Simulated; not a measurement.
# IrSb, PBE +U: a self-consistent calculation at fixed positions

Program: an electronic-structure code (development build), plane waves with its own PAW datasets. The cell is a known structure type with other elements put in, at an estimated volume. It was generated, and needn't be a real material.

## Input

Lengths are in Å, energies in eV and positions fractional. Keys for the starting density, mixing and convergence are left out.

```yaml
crystal:
  lattice:
    - [0.0, 2.79315843, 2.79315843]
    - [2.79315843, 0.0, 2.79315843]
    - [2.79315843, 2.79315843, 0.0]
  atoms:
    - { symbol: Ir, position: [0.0, 0.0, 0.0], spin: 4.0 }
    - { symbol: Sb, position: [0.5, 0.5, 0.5] }
kpoints:
  mp_grid: { grid: [6, 6, 6], shift: [0.0, 0.0, 0.0] }
magnetization:
  spin_polarized: true
scf:
  occupations: { method: fermi_dirac, width: 0.0342 }
hamiltonian:
  pseudopotentials: { kind: paw }
  xc: pbe
  hubbard:
    projectors: all-electron-ortho-atomic
    sites: [{ species: Ir, l: d, u_eff: 2.16 }]
basis:
  ecutwfc: 420
```

## Result

- Free energy: -18417.8657 eV per cell, -9208.9328 eV per atom (its zero depends on the PAW datasets)
- Energy extrapolated to zero smearing: -18417.8635 eV per cell
- Valence electrons: 32
- k-points at the start of the run: 16
- Spin: collinear, with every site's spin moment under 0.01 μB

Electrons near each atom are the smooth valence density's integral over a sphere (radii in Å: Ir 1.40, Sb 1.40). The spheres may overlap, only waves up to 11 Å⁻¹ are summed, and the values aren't ionic charges.

| Atom | Electrons |
|---|---|
| Ir 1 | 15.95 |
| Sb 2 | 13.06 |

Eigenvalues of the Hubbard occupation matrices (spin up; spin down):

- Ir 1 5d: 0.69 0.69 0.93 0.93 0.93; 0.69 0.69 0.93 0.93 0.93

Long-wave Fourier components of the smooth valence density, as the integral over the cell of the density times exp(-iG·r), in electrons:

| h k l | d, Å | Re | Im |
|---|---|---|---|
| 0 0 1 | 3.225 | 1.38 | 0.00 |
| 0 1 0 | 3.225 | 1.38 | 0.00 |
| 1 0 0 | 3.225 | 1.38 | 0.00 |
| 1 1 1 | 3.225 | 1.38 | 0.00 |
| 0 1 1 | 2.793 | 17.5 | 0.00 |
| 1 0 1 | 2.793 | 17.5 | 0.00 |
| 1 1 0 | 2.793 | 17.5 | 0.00 |
| 0 1 -1 | 1.975 | 11.4 | 0.00 |
| 1 0 -1 | 1.975 | 11.4 | 0.00 |
| 1 1 2 | 1.975 | 11.4 | 0.00 |
| 1 2 1 | 1.975 | 11.4 | 0.00 |
| 1 -1 0 | 1.975 | 11.4 | 0.00 |
| 2 1 1 | 1.975 | 11.4 | 0.00 |
| 0 1 2 | 1.684 | -0.76 | 0.00 |

This state isn't known to be the ground state.
